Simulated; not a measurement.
# Se4Sb2Cu2, r2SCAN: a self-consistent calculation at fixed positions

Program: an electronic-structure code (development build), plane waves with its own PAW datasets. The cell is a known structure type with other elements put in, then strained and with its atoms displaced. It was generated, and needn't be a real material. It carries a charge of +2 e.

## Input

Lengths are in Å, energies in eV and positions fractional. Keys for the starting density, mixing and convergence are left out.

```yaml
crystal:
  lattice:
    - [-0.116268, 5.801415, 0.010828]
    - [5.7144, -0.116268, -0.064599]
    - [2.863305, 2.831806, -5.904818]
  atoms:
    - { symbol: Se, position: [0.381008, 0.345792, 0.749298] }
    - { symbol: Se, position: [0.645012, 0.117714, 0.258882] }
    - { symbol: Se, position: [0.864786, 0.901782, 0.750041] }
    - { symbol: Se, position: [0.106409, 0.633121, 0.255531] }
    - { symbol: Sb, position: [0.497459, 0.499906, 0.998328] }
    - { symbol: Sb, position: [0.247829, 0.746923, 0.5004] }
    - { symbol: Cu, position: [0.000748, 0.999958, 0.992461] }
    - { symbol: Cu, position: [0.758016, 0.247926, 0.498154] }
kpoints:
  mp_grid: { grid: [4, 4, 3], shift: [0.5, 0.5, 0.5] }
magnetization:
  spin_polarized: false
scf:
  occupations: { method: fermi_dirac }
  lower_state_search: "off"
hamiltonian:
  pseudopotentials: { kind: paw }
  xc: r2scan
total_charge: 2
basis:
  ecutwfc: 500
```

## Result

- Free energy: -48191.0964 eV per cell, -6023.8870 eV per atom (its zero depends on the PAW datasets)
- Energy extrapolated to zero smearing: -48191.0231 eV per cell
- Valence electrons: 130
- k-points at the start of the run: 24
- Spin: not polarised

Electrons near each atom are the smooth valence density's integral over a sphere (radii in Å: Se 1.40, Sb 1.40, Cu 1.40). The spheres may overlap, only waves up to 11 Å⁻¹ are summed, and the values aren't ionic charges.

| Atom | Electrons |
|---|---|
| Se 1 | 15.03 |
| Se 2 | 15.02 |
| Se 3 | 15.06 |
| Se 4 | 15.07 |
| Sb 5 | 12.95 |
| Sb 6 | 12.98 |
| Cu 7 | 18.41 |
| Cu 8 | 18.48 |

Long-wave Fourier components of the smooth valence density, as the integral over the cell of the density times exp(-iG·r), in electrons:

| h k l | d, Å | Re | Im |
|---|---|---|---|
| 0 0 1 | 5.877 | -1.37 | 0.82 |
| 1 0 0 | 5.206 | 7.55 | 8.20 |
| 1 0 1 | 5.193 | 5.84 | -8.39 |
| 0 1 1 | 5.181 | 9.06 | 8.57 |
| 0 1 0 | 5.092 | 9.56 | -7.62 |
| 1 -1 0 | 4.153 | -0.24 | 1.37 |
| 1 1 1 | 3.989 | 0.09 | -0.82 |
| 1 -1 -1 | 3.421 | 51.1 | -47.9 |
| 1 -1 1 | 3.363 | 50.5 | 45.6 |
| 1 1 2 | 3.321 | 47.5 | -44.0 |
| 1 1 0 | 3.280 | 48.6 | 45.5 |
| 0 1 2 | 3.264 | 2.74 | -2.06 |
| 1 0 -1 | 3.251 | 3.65 | -4.06 |
| 1 0 2 | 3.242 | 4.47 | 4.04 |

This state isn't known to be the ground state.
